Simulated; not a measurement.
# H8F2N2, r2SCAN: a self-consistent calculation at fixed positions

Program: an electronic-structure code (development build), plane waves with its own PAW datasets. The cell is strained, with displaced atoms. It was generated, and needn't be a real material.

## Input

Lengths are in Å, energies in eV and positions fractional. Keys for the starting density, mixing and convergence are left out.

```yaml
crystal:
  lattice:
    - [2.075856, 3.744505, 0.052152]
    - [-2.265792, 3.854164, 0.024516]
    - [0.044598, 0.071434, 6.78878]
  atoms:
    - { symbol: H, position: [0.439148, 0.095149, 0.425104] }
    - { symbol: H, position: [0.914158, 0.532397, 0.924625] }
    - { symbol: H, position: [0.440368, 0.449535, 0.416605] }
    - { symbol: H, position: [0.552889, 0.907475, 0.910816] }
    - { symbol: H, position: [0.099091, 0.440684, 0.442344] }
    - { symbol: H, position: [0.542148, 0.514147, 0.934057] }
    - { symbol: H, position: [0.331195, 0.330899, 0.230514] }
    - { symbol: H, position: [0.688897, 0.651359, 0.710757] }
    - { symbol: F, position: [0.321249, 0.306047, 0.012542] }
    - { symbol: F, position: [0.646764, 0.678961, 0.499739] }
    - { symbol: "N", position: [0.331557, 0.352948, 0.373295] }
    - { symbol: "N", position: [0.668586, 0.67658, 0.876324] }
kpoints:
  mp_grid: { grid: [5, 5, 3], shift: [0.5, 0.0, 0.0] }
magnetization:
  spin_polarized: false
scf:
  occupations: { method: fermi_dirac }
  lower_state_search: "off"
hamiltonian:
  pseudopotentials: { kind: paw }
  xc: r2scan
basis:
  ecutwfc: 500
```

## Result

- Free energy: -2519.6188 eV per cell, -209.9682 eV per atom (its zero depends on the PAW datasets)
- Energy extrapolated to zero smearing: -2519.6188 eV per cell
- Valence electrons: 32
- k-points at the start of the run: 38
- Spin: not polarised

Electrons near each atom are the smooth valence density's integral over a sphere (radii in Å: H 0.66, F 0.96, N 1.02). The spheres may overlap, only waves up to 11 Å⁻¹ are summed, and the values aren't ionic charges.

| Atom | Electrons |
|---|---|
| H 1 | 0.88 |
| H 2 | 1.05 |
| H 3 | 1.37 |
| H 4 | 1.16 |
| H 5 | 1.04 |
| H 6 | 0.72 |
| H 7 | 1.06 |
| H 8 | 0.81 |
| F 9 | 6.76 |
| F 10 | 6.75 |
| N 11 | 5.98 |
| N 12 | 5.69 |

Long-wave Fourier components of the smooth valence density, as its integral over the cell times exp(-iG·r), in electrons:

| h k l | d, Å | Re | Im |
|---|---|---|---|
| 0 0 1 | 6.787 | -0.06 | -0.56 |
| 0 1 0 | 3.850 | -11.2 | -0.07 |
| 1 1 0 | 3.795 | -13.1 | -0.55 |
| 1 0 0 | 3.687 | -12.1 | -0.75 |
| 0 0 2 | 3.394 | 12.8 | 9.22 |
| 0 1 -1 | 3.351 | 7.46 | -5.91 |
| 0 1 1 | 3.347 | -5.63 | -4.71 |
| 1 1 1 | 3.343 | 4.90 | 3.65 |
| 1 1 -1 | 3.283 | -8.13 | 3.96 |
| 1 0 1 | 3.270 | -5.66 | -3.81 |
| 1 0 -1 | 3.210 | 7.60 | -4.50 |
| 1 1 2 | 2.557 | -5.80 | -4.08 |
| 0 1 -2 | 2.548 | -3.28 | 3.44 |
| 0 1 2 | 2.544 | -4.91 | -3.70 |

This state isn't known to be the ground state.
